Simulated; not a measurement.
# La4Co4Al2C2, PBEsol: a self-consistent calculation at fixed positions

Program: an electronic-structure code (development build), plane waves with its own PAW datasets. The cell is strained, with displaced atoms. It was generated, and needn't be a real material.

## Input

Lengths are in Å, energies in eV and positions fractional. Keys for the starting density, mixing and convergence are left out.

```yaml
crystal:
  lattice:
    - [2.091099, 3.070694, 4.435959]
    - [4.171964, -6.093088, -0.027785]
    - [2.12556, 3.052969, -4.439895]
  atoms:
    - { symbol: La, position: [0.454748, 0.250161, 0.071298], spin: 0.0 }
    - { symbol: La, position: [0.926923, 0.751939, 0.564811], spin: 0.0 }
    - { symbol: La, position: [0.066822, 0.250284, 0.438475], spin: 0.0 }
    - { symbol: La, position: [0.568808, 0.746317, 0.944871], spin: 0.0 }
    - { symbol: Co, position: [0.663414, 0.343828, 0.638955], spin: 3.0 }
    - { symbol: Co, position: [0.142746, 0.857611, 0.157546], spin: 3.0 }
    - { symbol: Co, position: [0.853658, 0.148183, 0.856501], spin: 3.0 }
    - { symbol: Co, position: [0.344518, 0.638683, 0.364576], spin: 3.0 }
    - { symbol: Al, position: [0.50405, 0.003095, 0.49767], spin: 0.0 }
    - { symbol: Al, position: [0.996595, 0.504767, 0.007267], spin: 0.0 }
    - { symbol: C, position: [0.989096, 0.990713, 0.011369], spin: 0.0 }
    - { symbol: C, position: [0.505423, 0.502173, 0.492172], spin: 0.0 }
kpoints:
  mp_grid: { grid: [4, 3, 4], shift: [0.0, 0.0, 0.0] }
magnetization:
  spin_polarized: true
scf:
  occupations: { method: fermi_dirac }
hamiltonian:
  pseudopotentials: { kind: paw }
  xc: pbesol
basis:
  ecutwfc: 420
```

## Result

- Free energy: -46563.4959 eV per cell, -3880.2913 eV per atom (its zero depends on the PAW datasets)
- Energy extrapolated to zero smearing: -46563.3572 eV per cell
- Valence electrons: 126
- k-points at the start of the run: 26
- Spin: collinear, with every site's spin moment under 0.01 μB

Electrons near each atom are the smooth valence density's integral over a sphere (radii in Å: La 1.40, Co 1.39, Al 1.40, C 1.06). The spheres may overlap, only waves up to 11 Å⁻¹ are summed, and the values aren't ionic charges.

| Atom | Electrons |
|---|---|
| La 1 | 8.26 |
| La 2 | 8.29 |
| La 3 | 8.28 |
| La 4 | 8.27 |
| Co 5 | 17.08 |
| Co 6 | 17.29 |
| Co 7 | 17.10 |
| Co 8 | 17.27 |
| Al 9 | 2.29 |
| Al 10 | 2.28 |
| C 11 | 3.96 |
| C 12 | 3.95 |

Long-wave Fourier components of the smooth valence density, as its integral over the cell times exp(-iG·r), in electrons:

| h k l | d, Å | Re | Im |
|---|---|---|---|
| 0 1 0 | 6.891 | 0.24 | -1.14 |
| 0 0 1 | 5.477 | -2.11 | -1.71 |
| 1 0 0 | 5.456 | 1.93 | 2.46 |
| 1 -1 0 | 5.041 | -3.24 | 0.22 |
| 0 1 -1 | 5.022 | -0.79 | -0.03 |
| 1 0 -1 | 4.438 | 49.5 | 1.42 |
| 0 1 1 | 3.803 | 50.6 | -0.09 |
| 1 1 0 | 3.781 | 50.9 | 1.12 |
| 1 -1 -1 | 3.746 | 3.82 | 2.00 |
| 1 1 -1 | 3.717 | -2.84 | 0.80 |
| 1 -1 1 | 3.674 | -0.69 | -2.21 |
| 1 0 1 | 3.469 | -28.3 | 1.69 |
| 0 2 0 | 3.446 | -27.1 | -0.51 |
| 1 -2 0 | 3.386 | 1.11 | -5.88 |

This state isn't known to be the ground state.
